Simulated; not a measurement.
# PbDyAu, PBE: a self-consistent calculation at fixed positions

Program: an electronic-structure code (development build), plane waves with its own PAW datasets. The cell is a slab in vacuum. It was generated, and needn't be a real material.

## Input

Lengths are in Å, energies in eV and positions fractional. Keys for the starting density, mixing and convergence are left out.

```yaml
crystal:
  lattice:
    - [4.638291, 0.0, 0.0]
    - [2.110673, -4.113912, 0.0]
    - [0.0, 0.0, 18.95661906]
  atoms:
    - { symbol: Pb, position: [0.110446, 0.044904, 0.44839219] }
    - { symbol: Dy, position: [0.839681, 0.712295, 0.55160781] }
    - { symbol: Au, position: [0.429662, 0.446788, 0.50900158] }
kpoints:
  mp_grid: { grid: [4, 5, 1], shift: [0.0, 0.5, 0.0] }
magnetization:
  spin_polarized: true
scf:
  occupations: { method: fermi_dirac }
hamiltonian:
  pseudopotentials: { kind: paw }
  xc: pbe
efield:
  axis: 3
  dipole_correction: true
basis:
  ecutwfc: 420
```

## Result

- Free energy: -35660.6423 eV per cell, -11886.8808 eV per atom (its zero depends on the PAW datasets)
- Energy extrapolated to zero smearing: -35660.5403 eV per cell
- Valence electrons: 53
- k-points at the start of the run: 11
- Spin: collinear
- Total spin moment of the cell: about 4.7 μB

Electrons near each atom are the smooth valence density's integral over a sphere (radii in Å: Pb 1.40, Dy 1.40, Au 1.40). The spheres may overlap, only waves up to 11 Å⁻¹ are summed, and the values aren't ionic charges. The spin moments are the program's own, from other spheres that don't overlap.

| Atom | Electrons | Spin moment, μB |
|---|---|---|
| Pb 1 | 12.05 | 0.00 |
| Dy 2 | 17.91 | 4.51 |
| Au 3 | 18.01 | 0.00 |

Long-wave Fourier components of the smooth valence density, as the integral over the cell of the density times exp(-iG·r), in electrons:

| h k l | d, Å | Re | Im |
|---|---|---|---|
| 0 0 1 | 18.957 | -50.4 | 2.90 |
| 0 0 2 | 9.478 | 43.4 | -5.50 |
| 0 0 3 | 6.319 | -33.4 | 7.58 |
| 0 0 4 | 4.739 | 22.5 | -8.95 |
| 1 0 0 | 4.127 | 2.34 | 0.20 |
| 0 1 0 | 4.114 | -7.98 | 7.11 |
| 1 0 1 | 4.032 | -7.10 | -0.54 |
| 1 0 -1 | 4.032 | 3.99 | 0.68 |
| 0 1 1 | 4.020 | 3.06 | -11.3 |
| 0 1 -1 | 4.020 | 13.3 | -1.69 |
| 1 1 0 | 3.952 | 1.56 | 6.89 |
| 1 1 1 | 3.869 | -6.38 | -12.4 |
| 1 1 -1 | 3.869 | 2.58 | -1.57 |
| 0 0 5 | 3.791 | -12.2 | 9.48 |

This state isn't known to be the ground state. An open f shell has many self-consistent states, and a run often ends in a higher one.
